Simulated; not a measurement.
# Cu4Sn5Sm2, LDA: a self-consistent calculation at fixed positions

Program: an electronic-structure code (development build), plane waves with its own PAW datasets. The cell is strained, with displaced atoms. It was generated, and needn't be a real material.

## Input

Lengths are in Å, energies in eV and positions fractional. Keys for the starting density, mixing and convergence are left out.

```yaml
crystal:
  lattice:
    - [0.003601, 4.353371, -0.006998]
    - [4.36585, 0.003601, -0.00032]
    - [2.185631, 2.198285, -12.317382]
  atoms:
    - { symbol: Cu, position: [0.445125, 0.444102, 0.109165] }
    - { symbol: Sn, position: [0.152297, 0.140534, 0.699686] }
    - { symbol: Cu, position: [0.534997, 0.54686, 0.918761] }
    - { symbol: Sm, position: [0.678088, 0.687486, 0.631229] }
    - { symbol: Sm, position: [0.000431, 0.998338, 0.999701] }
    - { symbol: Sn, position: [0.287058, 0.790223, 0.422842] }
    - { symbol: Sn, position: [0.80412, 0.287957, 0.42336] }
    - { symbol: Sn, position: [0.397983, 0.90396, 0.197634] }
    - { symbol: Sn, position: [0.892484, 0.41307, 0.198692] }
    - { symbol: Cu, position: [0.096743, 0.600976, 0.805782] }
    - { symbol: Cu, position: [0.5902, 0.086448, 0.809644] }
kpoints:
  mp_grid: { grid: [4, 4, 2], shift: [0.5, 0.5, 0.5] }
magnetization:
  spin_polarized: false
scf:
  occupations: { method: fermi_dirac, width: 0.0296 }
  lower_state_search: "off"
hamiltonian:
  pseudopotentials: { kind: paw }
  xc: lda
basis:
  ecutwfc: 420
```

## Result

- Free energy: -71710.3138 eV per cell, -6519.1194 eV per atom (its zero depends on the PAW datasets)
- Energy extrapolated to zero smearing: -71710.1542 eV per cell
- Valence electrons: 178
- k-points at the start of the run: 16
- Spin: not polarised

Electrons near each atom are the smooth valence density's integral over a sphere (radii in Å: Cu 1.40, Sn 1.40, Sm 1.40). The spheres may overlap, only waves up to 11 Å⁻¹ are summed, and the values aren't ionic charges.

| Atom | Electrons |
|---|---|
| Cu 1 | 19.09 |
| Sn 2 | 12.52 |
| Cu 3 | 18.56 |
| Sm 4 | 13.73 |
| Sm 5 | 13.68 |
| Sn 6 | 12.30 |
| Sn 7 | 12.31 |
| Sn 8 | 12.51 |
| Sn 9 | 12.51 |
| Cu 10 | 18.65 |
| Cu 11 | 18.63 |

Long-wave Fourier components of the smooth valence density, as the integral over the cell of the density times exp(-iG·r), in electrons:

| h k l | d, Å | Re | Im |
|---|---|---|---|
| 0 0 1 | 12.314 | 29.4 | 18.2 |
| 0 0 2 | 6.157 | -16.5 | 5.95 |
| 0 1 1 | 4.299 | -19.9 | 1.90 |
| 0 1 0 | 4.299 | -17.0 | 3.41 |
| 1 0 1 | 4.289 | -18.7 | -1.66 |
| 1 0 0 | 4.285 | -18.8 | -0.91 |
| 0 0 3 | 4.105 | -27.1 | -21.1 |
| 0 1 2 | 3.855 | -9.15 | 8.51 |
| 0 1 -1 | 3.854 | -6.66 | -9.81 |
| 1 0 2 | 3.851 | -7.33 | 9.82 |
| 1 0 -1 | 3.841 | -11.0 | -8.21 |
| 0 1 3 | 3.267 | -1.18 | -4.33 |
| 1 0 3 | 3.267 | -1.31 | -5.87 |
| 0 1 -2 | 3.267 | -0.66 | 1.62 |

This state isn't known to be the ground state. Spin polarisation was switched off, and a magnetic state may lie much lower.
